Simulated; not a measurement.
# Mn2Li2O8, PBE: a self-consistent calculation at fixed positions

Program: an electronic-structure code (development build), plane waves with its own PAW datasets. The cell matches entry 1513972 of the Crystallography Open Database, at 1.030 times its volume per atom.

## Input

Lengths are in Å, energies in eV and positions fractional. Keys for the starting density, mixing and convergence are left out.

```yaml
crystal:
  lattice:
    - [2.78424417, 4.2402461, 0.0]
    - [2.78424417, -4.2402461, 0.0]
    - [0.0, 0.0, -6.42192628]
  atoms:
    - { symbol: Mn, position: [0.3601, 0.6399, 0.75], spin: 4.5 }
    - { symbol: Mn, position: [0.6399, 0.3601, 0.25], spin: 4.5 }
    - { symbol: Li, position: [0.0, 0.0, 0.0] }
    - { symbol: Li, position: [0.0, 0.0, 0.5] }
    - { symbol: O, position: [0.2496, 0.7504, 0.956] }
    - { symbol: O, position: [0.7504, 0.2496, 0.456] }
    - { symbol: O, position: [0.7504, 0.2496, 0.044] }
    - { symbol: O, position: [0.2496, 0.7504, 0.544] }
    - { symbol: O, position: [0.2281, 0.2843, 0.75] }
    - { symbol: O, position: [0.7719, 0.7157, 0.25] }
    - { symbol: O, position: [0.2843, 0.2281, 0.25] }
    - { symbol: O, position: [0.7157, 0.7719, 0.75] }
kpoints:
  mp_grid: { grid: [4, 4, 3], shift: [0.0, 0.0, 0.5] }
magnetization:
  spin_polarized: true
scf:
  occupations: { method: gaussian, width: 0.1913 }
hamiltonian:
  pseudopotentials: { kind: paw }
  xc: pbe
total_charge: 1
basis:
  ecutwfc: 420
```

## Result

- Free energy: -12746.7063 eV per cell, -1062.2255 eV per atom (its zero depends on the PAW datasets)
- Energy extrapolated to zero smearing: -12746.6460 eV per cell
- Valence electrons: 83
- k-points at the start of the run: 14
- Spin: collinear
- Total spin moment of the cell: about -0.9 μB

Electrons near each atom are the smooth valence density's integral over a sphere (radii in Å: Mn 1.40, Li 1.40, O 0.95). The spheres may overlap, only waves up to 11 Å⁻¹ are summed, and the values aren't ionic charges. The spin moments are the program's own, from other spheres that don't overlap.

| Atom | Electrons | Spin moment, μB |
|---|---|---|
| Mn 1 | 17.89 | 0.10 |
| Mn 2 | 17.89 | 0.10 |
| Li 3 | 2.93 | 0.00 |
| Li 4 | 2.93 | 0.00 |
| O 5 | 5.55 | -0.07 |
| O 6 | 5.55 | -0.07 |
| O 7 | 5.55 | -0.07 |
| O 8 | 5.55 | -0.07 |
| O 9 | 5.56 | -0.16 |
| O 10 | 5.56 | -0.16 |
| O 11 | 5.56 | -0.16 |
| O 12 | 5.56 | -0.16 |

Long-wave Fourier components of the smooth valence density, as its integral over the cell times exp(-iG·r), in electrons:

| h k l | d, Å | Re | Im |
|---|---|---|---|
| 0 1 0 | 4.655 | -12.0 | 0.00 |
| 1 0 0 | 4.655 | -12.0 | 0.00 |
| 1 -1 0 | 4.240 | -1.39 | 0.00 |
| 0 1 1 | 3.769 | -23.0 | 0.00 |
| 0 1 -1 | 3.769 | 23.0 | 0.00 |
| 1 0 1 | 3.769 | 23.0 | 0.00 |
| 1 0 -1 | 3.769 | -23.0 | 0.00 |
| 1 -1 1 | 3.538 | -28.2 | 0.00 |
| 1 -1 -1 | 3.538 | 28.2 | 0.00 |
| 0 0 2 | 3.211 | -20.0 | 0.00 |
| 1 1 0 | 2.784 | 22.8 | 0.00 |
| 0 1 2 | 2.643 | 16.0 | 0.00 |
| 0 1 -2 | 2.643 | 16.0 | 0.00 |
| 1 0 2 | 2.643 | 16.0 | 0.00 |

This state isn't known to be the ground state.
